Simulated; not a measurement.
# Ba2Sb2Li2, PBE: a self-consistent calculation at fixed positions

Program: an electronic-structure code (development build), plane waves with its own PAW datasets. The cell matches entry 2200086 of the Crystallography Open Database, at 0.975 times its volume per atom.

## Input

Lengths are in Å, energies in eV and positions fractional. Keys for the starting density, mixing and convergence are left out.

```yaml
crystal:
  lattice:
    - [4.857151, 0.0, 0.0]
    - [-2.428576, 4.206421, 0.0]
    - [0.0, 0.0, 8.938459]
  atoms:
    - { symbol: Ba, position: [0.0, 0.0, 0.0] }
    - { symbol: Ba, position: [0.0, 0.0, 0.5] }
    - { symbol: Sb, position: [0.6667, 0.3333, 0.25] }
    - { symbol: Sb, position: [0.3334, 0.6667, 0.75] }
    - { symbol: Li, position: [0.3333, 0.6667, 0.25] }
    - { symbol: Li, position: [0.6666, 0.3333, 0.75] }
kpoints:
  mp_grid: { grid: [4, 4, 2], shift: [0.0, 0.0, 0.0] }
magnetization:
  spin_polarized: false
scf:
  occupations: { method: fermi_dirac }
  lower_state_search: "off"
hamiltonian:
  pseudopotentials: { kind: paw }
  xc: pbe
basis:
  ecutwfc: 420
```

## Result

- Free energy: -25283.1448 eV per cell, -4213.8575 eV per atom (its zero depends on the PAW datasets)
- Energy extrapolated to zero smearing: -25283.1416 eV per cell
- Valence electrons: 56
- k-points at the start of the run: 14
- Spin: not polarised

Electrons near each atom are the smooth valence density's integral over a sphere (radii in Å: Ba 1.40, Sb 1.40, Li 1.40). The spheres may overlap, only waves up to 11 Å⁻¹ are summed, and the values aren't ionic charges.

| Atom | Electrons |
|---|---|
| Ba 1 | 7.37 |
| Ba 2 | 7.37 |
| Sb 3 | 13.22 |
| Sb 4 | 13.22 |
| Li 5 | 2.68 |
| Li 6 | 2.68 |

Long-wave Fourier components of the smooth valence density, as its integral over the cell times exp(-iG·r), in electrons:

| h k l | d, Å | Re | Im |
|---|---|---|---|
| 0 0 2 | 4.469 | -16.3 | 0.00 |
| 0 1 0 | 4.206 | -2.55 | 0.00 |
| 1 0 0 | 4.206 | -2.56 | 0.00 |
| 1 -1 0 | 4.206 | -2.56 | 0.00 |
| 0 1 1 | 3.806 | -14.9 | 0.00 |
| 0 1 -1 | 3.806 | 14.9 | 0.00 |
| 1 0 1 | 3.806 | 14.9 | -0.01 |
| 1 0 -1 | 3.806 | -14.9 | 0.01 |
| 1 -1 1 | 3.806 | -14.9 | 0.01 |
| 1 -1 -1 | 3.806 | 14.9 | -0.01 |
| 0 1 2 | 3.063 | 18.0 | 0.00 |
| 0 1 -2 | 3.063 | 18.0 | 0.00 |
| 1 0 2 | 3.063 | 18.0 | 0.00 |
| 1 0 -2 | 3.063 | 18.0 | 0.00 |

This state isn't known to be the ground state.
